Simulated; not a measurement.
# Eu2Rh2Se2F2, PBE: a self-consistent calculation at fixed positions

Program: an electronic-structure code (development build), plane waves with its own PAW datasets. The cell is a known structure type with other elements put in, then strained and with its atoms displaced. It was generated, and needn't be a real material.

## Input

Lengths are in Å, energies in eV and positions fractional. Keys for the starting density, mixing and convergence are left out.

```yaml
crystal:
  lattice:
    - [4.119321, 0.023209, -0.017237]
    - [0.023209, 4.028345, 0.004774]
    - [-0.038249, 0.010595, 9.044606]
  atoms:
    - { symbol: Eu, position: [0.162407, 0.243832, 0.348908] }
    - { symbol: Eu, position: [0.798032, 0.743311, 0.605531] }
    - { symbol: Rh, position: [0.696127, 0.298815, 0.028354] }
    - { symbol: Rh, position: [0.209846, 0.659898, 0.00105] }
    - { symbol: Se, position: [0.672961, 0.738636, 0.169598] }
    - { symbol: Se, position: [0.323897, 0.241269, 0.789222] }
    - { symbol: F, position: [0.699605, 0.308776, 0.489274] }
    - { symbol: F, position: [0.35587, 0.807022, 0.498278] }
kpoints:
  mp_grid: { grid: [5, 5, 2], shift: [0.5, 0.5, 0.5] }
magnetization:
  spin_polarized: false
scf:
  occupations: { method: fermi_dirac }
  lower_state_search: "off"
hamiltonian:
  pseudopotentials: { kind: paw }
  xc: pbe
basis:
  ecutwfc: 420
```

## Result

- Free energy: -42886.6356 eV per cell, -5360.8295 eV per atom (its zero depends on the PAW datasets)
- Energy extrapolated to zero smearing: -42885.7821 eV per cell
- Valence electrons: 114
- k-points at the start of the run: 25
- Spin: not polarised

Electrons near each atom are the smooth valence density's integral over a sphere (radii in Å: Eu 1.40, Rh 1.40, Se 1.40, F 0.96). The spheres may overlap, only waves up to 11 Å⁻¹ are summed, and the values aren't ionic charges.

| Atom | Electrons |
|---|---|
| Eu 1 | 14.78 |
| Eu 2 | 14.97 |
| Rh 3 | 16.46 |
| Rh 4 | 16.23 |
| Se 5 | 15.44 |
| Se 6 | 15.00 |
| F 7 | 6.79 |
| F 8 | 6.78 |

Long-wave Fourier components of the smooth valence density, as its integral over the cell times exp(-iG·r), in electrons:

| h k l | d, Å | Re | Im |
|---|---|---|---|
| 0 0 1 | 9.044 | 8.00 | -5.09 |
| 0 0 2 | 4.522 | 19.1 | -9.29 |
| 1 0 0 | 4.119 | -8.50 | 1.71 |
| 0 1 0 | 4.028 | -11.3 | -1.50 |
| 1 0 -1 | 3.760 | -13.6 | 0.40 |
| 1 0 1 | 3.737 | 2.26 | -4.15 |
| 0 1 1 | 3.683 | -6.44 | 0.92 |
| 0 1 -1 | 3.676 | -14.5 | -2.31 |
| 1 0 -2 | 3.058 | -32.3 | 3.41 |
| 1 0 2 | 3.033 | 32.8 | 13.3 |
| 0 0 3 | 3.015 | 4.14 | -8.46 |
| 0 1 2 | 3.011 | 20.7 | 11.6 |
| 0 1 -2 | 3.004 | -39.1 | 6.10 |
| 1 1 0 | 2.897 | -9.97 | -1.16 |

This state isn't known to be the ground state.
